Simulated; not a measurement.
# P4KClGa6, r2SCAN: a self-consistent calculation at fixed positions

Program: an electronic-structure code (development build), plane waves with its own PAW datasets. The cell is a known structure type with other elements put in, at an estimated volume. It was generated, and needn't be a real material.

## Input

Lengths are in Å, energies in eV and positions fractional. Keys for the starting density, mixing and convergence are left out.

```yaml
crystal:
  lattice:
    - [5.675473, 0.0, 0.0]
    - [-2.837737, 4.915109, 0.0]
    - [0.0, 0.0, 9.609802]
  atoms:
    - { symbol: P, position: [0.33333, 0.66667, 0.29528] }
    - { symbol: P, position: [0.66667, 0.33333, 0.29528] }
    - { symbol: P, position: [0.33333, 0.66667, 0.70472] }
    - { symbol: P, position: [0.66667, 0.33333, 0.70472] }
    - { symbol: K, position: [0.0, 0.0, 0.0] }
    - { symbol: Cl, position: [0.0, 0.0, 0.5] }
    - { symbol: Ga, position: [0.5, 0.5, 0.1861] }
    - { symbol: Ga, position: [0.0, 0.5, 0.1861] }
    - { symbol: Ga, position: [0.5, 0.0, 0.1861] }
    - { symbol: Ga, position: [0.5, 0.5, 0.8139] }
    - { symbol: Ga, position: [0.5, 0.0, 0.8139] }
    - { symbol: Ga, position: [0.0, 0.5, 0.8139] }
kpoints:
  mp_grid: { grid: [4, 4, 2], shift: [0.0, 0.0, 0.0] }
magnetization:
  spin_polarized: false
scf:
  occupations: { method: gaussian, width: 0.0201 }
  lower_state_search: "off"
hamiltonian:
  pseudopotentials: { kind: paw }
  xc: r2scan
basis:
  ecutwfc: 500
```

## Result

- Free energy: -28387.9088 eV per cell, -2365.6591 eV per atom (its zero depends on the PAW datasets)
- Energy extrapolated to zero smearing: -28387.9072 eV per cell
- Valence electrons: 114
- k-points at the start of the run: 8
- Spin: not polarised

Electrons near each atom are the smooth valence density's integral over a sphere (radii in Å: P 1.39, K 1.40, Cl 1.28, Ga 1.40). The spheres may overlap, only waves up to 11 Å⁻¹ are summed, and the values aren't ionic charges.

| Atom | Electrons |
|---|---|
| P 1 | 5.73 |
| P 2 | 5.73 |
| P 3 | 5.73 |
| P 4 | 5.73 |
| K 5 | 7.86 |
| Cl 6 | 6.13 |
| Ga 7 | 12.93 |
| Ga 8 | 12.93 |
| Ga 9 | 12.93 |
| Ga 10 | 12.93 |
| Ga 11 | 12.93 |
| Ga 12 | 12.93 |

Long-wave Fourier components of the smooth valence density, as its integral over the cell times exp(-iG·r), in electrons:

| h k l | d, Å | Re | Im |
|---|---|---|---|
| 0 0 1 | 9.610 | 25.6 | 0.00 |
| 0 1 0 | 4.915 | -16.7 | 0.00 |
| 1 0 0 | 4.915 | -16.7 | 0.00 |
| 1 -1 0 | 4.915 | -16.7 | 0.00 |
| 0 0 2 | 4.805 | -44.3 | 0.00 |
| 1 0 1 | 4.376 | -5.48 | 0.00 |
| 1 0 -1 | 4.376 | -5.48 | 0.00 |
| 0 1 1 | 4.376 | -5.48 | 0.00 |
| 0 1 -1 | 4.376 | -5.48 | 0.00 |
| 1 -1 1 | 4.376 | -5.48 | 0.00 |
| 1 -1 -1 | 4.376 | -5.48 | 0.00 |
| 0 1 2 | 3.436 | 27.4 | 0.00 |
| 0 1 -2 | 3.436 | 27.4 | 0.00 |
| 1 0 2 | 3.436 | 27.4 | 0.00 |

This state isn't known to be the ground state.
